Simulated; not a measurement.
# Eu2Al2F10, PBE: a self-consistent calculation at fixed positions

Program: an electronic-structure code (development build), plane waves with its own PAW datasets. The cell is disordered. It was generated, and needn't be a real material.

## Input

Lengths are in Å, energies in eV and positions fractional. Keys for the starting density, mixing and convergence are left out.

```yaml
crystal:
  lattice:
    - [5.829518, -0.328806, 0.205456]
    - [-0.112532, 6.041362, -1.039505]
    - [0.014882, -0.566867, 6.243773]
  atoms:
    - { symbol: Eu, position: [0.124033, 0.411593, 0.16084] }
    - { symbol: Eu, position: [0.617085, 0.176106, 0.788879] }
    - { symbol: Al, position: [0.302531, 0.902387, 0.091482] }
    - { symbol: Al, position: [0.334115, 0.573627, 0.651965] }
    - { symbol: F, position: [0.472803, 0.244066, 0.386855] }
    - { symbol: F, position: [0.763741, 0.846228, 0.114334] }
    - { symbol: F, position: [0.718596, 0.447167, 0.411875] }
    - { symbol: F, position: [0.391761, 0.813781, 0.415153] }
    - { symbol: F, position: [0.641192, 0.726458, 0.844602] }
    - { symbol: F, position: [0.971394, 0.694515, 0.871185] }
    - { symbol: F, position: [0.192202, 0.918068, 0.673528] }
    - { symbol: F, position: [0.660576, 0.738774, 0.521996] }
    - { symbol: F, position: [0.218628, 0.07731, 0.458294] }
    - { symbol: F, position: [0.055449, 0.323269, 0.693061] }
kpoints:
  mp_grid: { grid: [3, 3, 3], shift: [0.0, 0.0, 0.0] }
magnetization:
  spin_polarized: false
scf:
  occupations: { method: fermi_dirac }
  lower_state_search: "off"
hamiltonian:
  pseudopotentials: { kind: paw }
  xc: pbe
basis:
  ecutwfc: 420
```

## Result

- Free energy: -26664.5586 eV per cell, -1904.6113 eV per atom (its zero depends on the PAW datasets)
- Energy extrapolated to zero smearing: -26663.5605 eV per cell
- Valence electrons: 110
- k-points at the start of the run: 14
- Spin: not polarised

Electrons near each atom are the smooth valence density's integral over a sphere (radii in Å: Eu 1.40, Al 1.40, F 0.96). The spheres may overlap, only waves up to 11 Å⁻¹ are summed, and the values aren't ionic charges.

| Atom | Electrons |
|---|---|
| Eu 1 | 14.59 |
| Eu 2 | 14.53 |
| Al 3 | 1.63 |
| Al 4 | 1.66 |
| F 5 | 6.60 |
| F 6 | 6.57 |
| F 7 | 6.60 |
| F 8 | 6.64 |
| F 9 | 6.61 |
| F 10 | 6.59 |
| F 11 | 6.62 |
| F 12 | 6.61 |
| F 13 | 6.61 |
| F 14 | 6.63 |

Long-wave Fourier components of the smooth valence density, as the integral over the cell of the density times exp(-iG·r), in electrons:

| h k l | d, Å | Re | Im |
|---|---|---|---|
| 0 0 1 | 6.056 | -10.0 | 8.30 |
| 0 1 0 | 5.909 | -0.27 | -1.49 |
| 1 0 0 | 5.822 | -5.41 | 1.14 |
| 0 1 -1 | 4.902 | -3.74 | -6.72 |
| 1 -1 0 | 4.303 | -2.96 | -3.31 |
| 1 0 1 | 4.246 | 3.46 | 6.37 |
| 1 0 -1 | 4.150 | 23.4 | 9.47 |
| 1 1 0 | 4.007 | -22.3 | -4.59 |
| 1 -1 1 | 3.902 | 6.69 | 6.49 |
| 0 1 1 | 3.774 | -7.96 | 14.2 |
| 1 1 -1 | 3.614 | -8.17 | 15.8 |
| 1 -1 -1 | 3.213 | -9.67 | 18.6 |
| 1 1 1 | 3.123 | -10.9 | 29.8 |
| 0 0 2 | 3.028 | -6.03 | 8.54 |

This state isn't known to be the ground state. Spin polarisation was switched off, and a magnetic state may lie much lower.
